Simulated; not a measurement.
# KF3Co, a composed functional: a self-consistent calculation at fixed positions

Program: an electronic-structure code (development build), plane waves with its own PAW datasets. The cell matches entry 2310428 of the Crystallography Open Database, at 0.975 times its volume per atom.

## Input

Lengths are in Å, energies in eV and positions fractional. Keys for the starting density, mixing and convergence are left out.

```yaml
crystal:
  lattice:
    - [4.036831, 0.0, 0.0]
    - [0.0, 4.036831, 0.0]
    - [0.0, 0.0, 4.036831]
  atoms:
    - { symbol: K, position: [0.0, 0.0, 0.0] }
    - { symbol: F, position: [0.0, 0.5, 0.5] }
    - { symbol: F, position: [0.5, 0.0, 0.5] }
    - { symbol: F, position: [0.5, 0.5, 0.0] }
    - { symbol: Co, position: [0.5, 0.5, 0.5], spin: 3.0 }
kpoints:
  mp_grid: { grid: [5, 5, 5], shift: [0, 0, 0] }
magnetization:
  spin_polarized: true
scf:
  occupations: { method: cold, width: 0.2948 }
hamiltonian:
  pseudopotentials: { kind: paw }
  xc: { exchange: pbe, correlation: pbe, exx: { coeff: 0.42 } }
basis:
  ecutwfc: 420
```

## Result

- Free energy: -9094.0484 eV per cell, -1818.8097 eV per atom (its zero depends on the PAW datasets)
- Energy extrapolated to zero smearing: -9094.0484 eV per cell
- Valence electrons: 47
- k-points at the start of the run: 10
- Spin: collinear
- Total spin moment of the cell: about 3.0 μB

Electrons near each atom are the smooth valence density's integral over a sphere (radii in Å: K 1.40, F 0.96, Co 1.39). The spheres may overlap, only waves up to 11 Å⁻¹ are summed, and the values aren't ionic charges. The spin moments are the program's own, from other spheres that don't overlap.

| Atom | Electrons | Spin moment, μB |
|---|---|---|
| K 1 | 7.78 | 0.00 |
| F 2 | 6.82 | 0.05 |
| F 3 | 6.82 | 0.05 |
| F 4 | 6.82 | 0.05 |
| Co 5 | 16.45 | 2.69 |

Long-wave Fourier components of the smooth valence density, as its integral over the cell times exp(-iG·r), in electrons:

| h k l | d, Å | Re | Im |
|---|---|---|---|
| 0 0 1 | 4.037 | -13.9 | 0.00 |
| 0 1 0 | 4.037 | -13.9 | 0.00 |
| 1 0 0 | 4.037 | -13.9 | 0.00 |
| 0 1 1 | 2.854 | 11.5 | 0.00 |
| 0 1 -1 | 2.854 | 11.6 | 0.00 |
| 1 0 1 | 2.854 | 11.6 | 0.00 |
| 1 0 -1 | 2.854 | 11.5 | 0.00 |
| 1 1 0 | 2.854 | 11.5 | 0.00 |
| 1 -1 0 | 2.854 | 11.6 | 0.00 |
| 1 1 1 | 2.331 | 7.04 | 0.00 |
| 1 1 -1 | 2.331 | 7.04 | 0.00 |
| 1 -1 1 | 2.331 | 6.99 | 0.00 |
| 1 -1 -1 | 2.331 | 7.04 | 0.00 |
| 0 0 2 | 2.018 | 24.9 | 0.00 |

This state isn't known to be the ground state.
